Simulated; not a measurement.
# Sb2In3, PBEsol: a self-consistent calculation at fixed positions

Program: an electronic-structure code (development build), plane waves with its own PAW datasets. The cell is a known structure type with other elements put in, at an estimated volume. It was generated, and needn't be a real material.

## Input

Lengths are in Å, energies in eV and positions fractional. Keys for the starting density, mixing and convergence are left out.

```yaml
crystal:
  lattice:
    - [4.100881, 0.0, 0.0]
    - [-2.050441, 3.551469, 0.0]
    - [-2.050441, 1.183823, 9.63627]
  atoms:
    - { symbol: Sb, position: [0.6, 0.4, 0.8] }
    - { symbol: Sb, position: [0.4, 0.6, 0.2] }
    - { symbol: In, position: [0.789, 0.211, 0.367] }
    - { symbol: In, position: [0.211, 0.789, 0.633] }
    - { symbol: In, position: [0.0, 0.0, 0.0] }
kpoints:
  mp_grid: { grid: [5, 5, 2], shift: [0.5, 0.5, 0.0] }
magnetization:
  spin_polarized: false
scf:
  occupations: { method: fermi_dirac }
  lower_state_search: "off"
hamiltonian:
  pseudopotentials: { kind: paw }
  xc: pbesol
basis:
  ecutwfc: 420
```

## Result

- Free energy: -29392.1380 eV per cell, -5878.4276 eV per atom (its zero depends on the PAW datasets)
- Energy extrapolated to zero smearing: -29392.0984 eV per cell
- Valence electrons: 69
- k-points at the start of the run: 18
- Spin: not polarised

Electrons near each atom are the smooth valence density's integral over a sphere (radii in Å: Sb 1.40, In 1.40). The spheres may overlap, only waves up to 11 Å⁻¹ are summed, and the values aren't ionic charges.

| Atom | Electrons |
|---|---|
| Sb 1 | 13.17 |
| Sb 2 | 13.17 |
| In 3 | 11.43 |
| In 4 | 11.43 |
| In 5 | 11.41 |

Long-wave Fourier components of the smooth valence density, as its integral over the cell times exp(-iG·r), in electrons:

| h k l | d, Å | Re | Im |
|---|---|---|---|
| 0 0 1 | 9.636 | 4.54 | 0.00 |
| 0 0 2 | 4.818 | -11.1 | 0.00 |
| 0 1 0 | 3.525 | -3.53 | 0.00 |
| 1 0 0 | 3.525 | -3.53 | 0.00 |
| 1 -1 -1 | 3.525 | -3.50 | 0.00 |
| 0 1 1 | 3.449 | -0.33 | 0.00 |
| 1 0 -1 | 3.449 | -0.33 | 0.00 |
| 1 -1 0 | 3.449 | -0.34 | 0.00 |
| 0 0 3 | 3.212 | 5.58 | 0.00 |
| 0 1 -1 | 3.187 | 1.67 | 0.00 |
| 1 0 1 | 3.187 | 1.67 | 0.00 |
| 1 -1 -2 | 3.187 | 1.70 | 0.00 |
| 0 1 2 | 3.026 | 39.7 | 0.00 |
| 1 -1 1 | 3.026 | 39.6 | 0.00 |

This state isn't known to be the ground state.
